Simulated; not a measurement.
# Gd2O2S, a composed functional: a self-consistent calculation at fixed positions

Program: an electronic-structure code (development build), plane waves with its own PAW datasets. The cell is strained, with displaced atoms. It was generated, and needn't be a real material.

## Input

Lengths are in Å, energies in eV and positions fractional. Keys for the starting density, mixing and convergence are left out.

```yaml
crystal:
  lattice:
    - [3.847036, -0.039118, 0.01578]
    - [-1.957395, 3.426304, -0.021328]
    - [0.027299, -0.026843, 6.813703]
  atoms:
    - { symbol: Gd, position: [0.365328, 0.685808, 0.284333], spin: 7.0 }
    - { symbol: Gd, position: [0.68195, 0.339907, 0.726725], spin: -7.0 }
    - { symbol: O, position: [0.355761, 0.654376, 0.635125] }
    - { symbol: O, position: [0.655192, 0.337926, 0.350284] }
    - { symbol: S, position: [0.008997, 0.990897, 0.000101] }
kpoints:
  mp_grid: { grid: [3, 3, 2], shift: [0, 0, 0] }
magnetization:
  spin_polarized: true
scf:
  occupations: { method: gaussian, width: 0.0314 }
hamiltonian:
  pseudopotentials: { kind: paw }
  xc: { exchange: pbesol, correlation: pbesol, exx: { coeff: 0.438 } }
basis:
  ecutwfc: 420
```

## Result

The hybrid ran on the mesh above. Its free energy and density were then corrected to a 5×5×3 mesh, by adding the change that a PBEsol run showed between the two meshes.

- Free energy: -20596.6431 eV per cell, -4119.3286 eV per atom (its zero depends on the PAW datasets)
- Valence electrons: 54
- k-points at the start of the run: 10
- Spin: collinear
- Total spin moment of the cell: about 0.0 μB

Electrons near each atom are the smooth valence density's integral over a sphere (radii in Å: Gd 1.40, O 0.95, S 1.32). The spheres may overlap, only waves up to 11 Å⁻¹ are summed, and the values aren't ionic charges. The spin moments are the program's own, from other spheres that don't overlap.

| Atom | Electrons | Spin moment, μB |
|---|---|---|
| Gd 1 | 15.67 | 6.87 |
| Gd 2 | 15.59 | -6.89 |
| O 3 | 5.75 | 0.02 |
| O 4 | 5.75 | -0.02 |
| S 5 | 5.45 | 0.00 |

Long-wave Fourier components of the smooth valence density, as the integral over the cell of the density times exp(-iG·r), in electrons:

| h k l | d, Å | Re | Im |
|---|---|---|---|
| 0 0 1 | 6.813 | -7.58 | -0.16 |
| 0 0 2 | 3.407 | -20.2 | 1.31 |
| 0 1 0 | 3.406 | -12.8 | 0.92 |
| 1 -1 0 | 3.378 | -11.5 | 0.60 |
| 1 0 0 | 3.321 | -14.8 | 1.82 |
| 0 1 -1 | 3.056 | -4.40 | 0.72 |
| 1 -1 1 | 3.040 | 17.8 | -2.27 |
| 0 1 1 | 3.037 | 19.8 | -2.33 |
| 1 -1 -1 | 3.014 | -4.48 | -0.72 |
| 1 0 1 | 2.989 | -2.85 | 2.72 |
| 1 0 -1 | 2.982 | 19.3 | -2.13 |
| 0 1 -2 | 2.418 | 8.84 | 0.31 |
| 1 -1 2 | 2.412 | 11.7 | -0.27 |
| 0 1 2 | 2.399 | 10.7 | 0.61 |

This state isn't known to be the ground state. The atoms' spin moments are those before the correction to the finer mesh.
